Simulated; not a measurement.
# Ge2LuRh2, revPBE: a self-consistent calculation at fixed positions

Program: an electronic-structure code (development build), plane waves with its own PAW datasets. The cell is a known structure type with other elements put in, at an estimated volume. It was generated, and needn't be a real material.

## Input

Lengths are in Å, energies in eV and positions fractional. Keys for the starting density, mixing and convergence are left out.

```yaml
crystal:
  lattice:
    - [0.0, 4.1369, 0.0]
    - [4.1369, 0.0, 0.0]
    - [2.06845, 2.06845, -5.076869]
  atoms:
    - { symbol: Ge, position: [0.362, 0.362, 0.276] }
    - { symbol: Ge, position: [0.638, 0.638, 0.724] }
    - { symbol: Lu, position: [0.0, 0.0, 0.0] }
    - { symbol: Rh, position: [0.75, 0.25, 0.5] }
    - { symbol: Rh, position: [0.25, 0.75, 0.5] }
kpoints:
  mp_grid: { grid: [5, 5, 4], shift: [0.5, 0.5, 0.5] }
magnetization:
  spin_polarized: false
scf:
  occupations: { method: fermi_dirac }
  lower_state_search: "off"
hamiltonian:
  pseudopotentials: { kind: paw }
  xc: revpbe
basis:
  ecutwfc: 420
```

## Result

- Free energy: -36159.1571 eV per cell, -7231.8314 eV per atom (its zero depends on the PAW datasets)
- Energy extrapolated to zero smearing: -36159.1077 eV per cell
- Valence electrons: 87
- k-points at the start of the run: 30
- Spin: not polarised

Electrons near each atom are the smooth valence density's integral over a sphere (radii in Å: Ge 1.40, Lu 1.40, Rh 1.40). The spheres may overlap, only waves up to 11 Å⁻¹ are summed, and the values aren't ionic charges.

| Atom | Electrons |
|---|---|
| Ge 1 | 13.52 |
| Ge 2 | 13.52 |
| Lu 3 | 22.76 |
| Rh 4 | 16.65 |
| Rh 5 | 16.65 |

Long-wave Fourier components of the smooth valence density, as the integral over the cell of the density times exp(-iG·r), in electrons:

| h k l | d, Å | Re | Im |
|---|---|---|---|
| 0 0 1 | 5.077 | -11.2 | 0.00 |
| 0 1 0 | 3.831 | 5.21 | 0.00 |
| 0 1 1 | 3.831 | 5.21 | 0.00 |
| 1 0 0 | 3.831 | 5.21 | 0.00 |
| 1 0 1 | 3.831 | 5.21 | 0.00 |
| 1 1 1 | 2.925 | 14.8 | 0.00 |
| 1 -1 0 | 2.925 | 14.8 | 0.00 |
| 0 1 2 | 2.620 | 31.0 | 0.00 |
| 0 1 -1 | 2.620 | 31.0 | 0.00 |
| 1 0 2 | 2.620 | 31.0 | 0.00 |
| 1 0 -1 | 2.620 | 31.0 | 0.00 |
| 0 0 2 | 2.538 | 16.9 | 0.00 |
| 1 1 0 | 2.535 | 30.7 | 0.00 |
| 1 1 2 | 2.535 | 30.7 | 0.00 |

This state isn't known to be the ground state.
